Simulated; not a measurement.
# Ni2NbBr6, PBE: a self-consistent calculation at fixed positions

Program: an electronic-structure code (development build), plane waves with its own PAW datasets. The cell is a known structure type with other elements put in, at an estimated volume. It was generated, and needn't be a real material.

## Input

Lengths are in Å, energies in eV and positions fractional. Keys for the starting density, mixing and convergence are left out.

```yaml
crystal:
  lattice:
    - [0.0, 5.211221, 5.211221]
    - [5.211221, 0.0, 5.211221]
    - [5.211221, 5.211221, 0.0]
  atoms:
    - { symbol: Ni, position: [0.25, 0.25, 0.25] }
    - { symbol: Ni, position: [0.75, 0.75, 0.75] }
    - { symbol: Nb, position: [0.5, 0.5, 0.5] }
    - { symbol: Br, position: [0.2893, 0.7107, 0.2893] }
    - { symbol: Br, position: [0.2893, 0.7107, 0.7107] }
    - { symbol: Br, position: [0.7107, 0.2893, 0.7107] }
    - { symbol: Br, position: [0.7107, 0.2893, 0.2893] }
    - { symbol: Br, position: [0.2893, 0.2893, 0.7107] }
    - { symbol: Br, position: [0.7107, 0.7107, 0.2893] }
kpoints:
  mp_grid: { grid: [3, 3, 3], shift: [0.0, 0.0, 0.0] }
magnetization:
  spin_polarized: false
scf:
  occupations: { method: fermi_dirac }
  lower_state_search: "off"
hamiltonian:
  pseudopotentials: { kind: paw }
  xc: pbe
total_charge: -1
basis:
  ecutwfc: 420
```

## Result

- Free energy: -32917.4886 eV per cell, -3657.4987 eV per atom (its zero depends on the PAW datasets)
- Energy extrapolated to zero smearing: -32917.1760 eV per cell
- Valence electrons: 92
- k-points at the start of the run: 4
- Spin: not polarised

Electrons near each atom are the smooth valence density's integral over a sphere (radii in Å: Ni 1.38, Nb 1.40, Br 1.40). The spheres may overlap, only waves up to 11 Å⁻¹ are summed, and the values aren't ionic charges.

| Atom | Electrons |
|---|---|
| Ni 1 | 16.83 |
| Ni 2 | 16.83 |
| Nb 3 | 13.02 |
| Br 4 | 6.44 |
| Br 5 | 6.44 |
| Br 6 | 6.44 |
| Br 7 | 6.44 |
| Br 8 | 6.44 |
| Br 9 | 6.44 |

Long-wave Fourier components of the smooth valence density, as its integral over the cell times exp(-iG·r), in electrons:

| h k l | d, Å | Re | Im |
|---|---|---|---|
| 0 1 0 | 6.017 | -19.0 | 0.00 |
| 1 0 0 | 6.017 | -19.0 | 0.00 |
| 0 0 1 | 6.017 | -19.0 | 0.00 |
| 1 1 1 | 6.017 | -19.0 | 0.00 |
| 0 1 1 | 5.211 | -10.4 | 0.00 |
| 1 0 1 | 5.211 | -10.4 | 0.00 |
| 1 1 0 | 5.211 | -10.4 | 0.00 |
| 1 -1 0 | 3.685 | 31.8 | 0.00 |
| 1 2 1 | 3.685 | 31.8 | 0.00 |
| 2 1 1 | 3.685 | 31.8 | 0.00 |
| 0 1 -1 | 3.685 | 31.8 | 0.00 |
| 1 0 -1 | 3.685 | 31.8 | 0.00 |
| 1 1 2 | 3.685 | 31.8 | 0.00 |
| 0 2 1 | 3.143 | -6.03 | 0.00 |

This state isn't known to be the ground state.
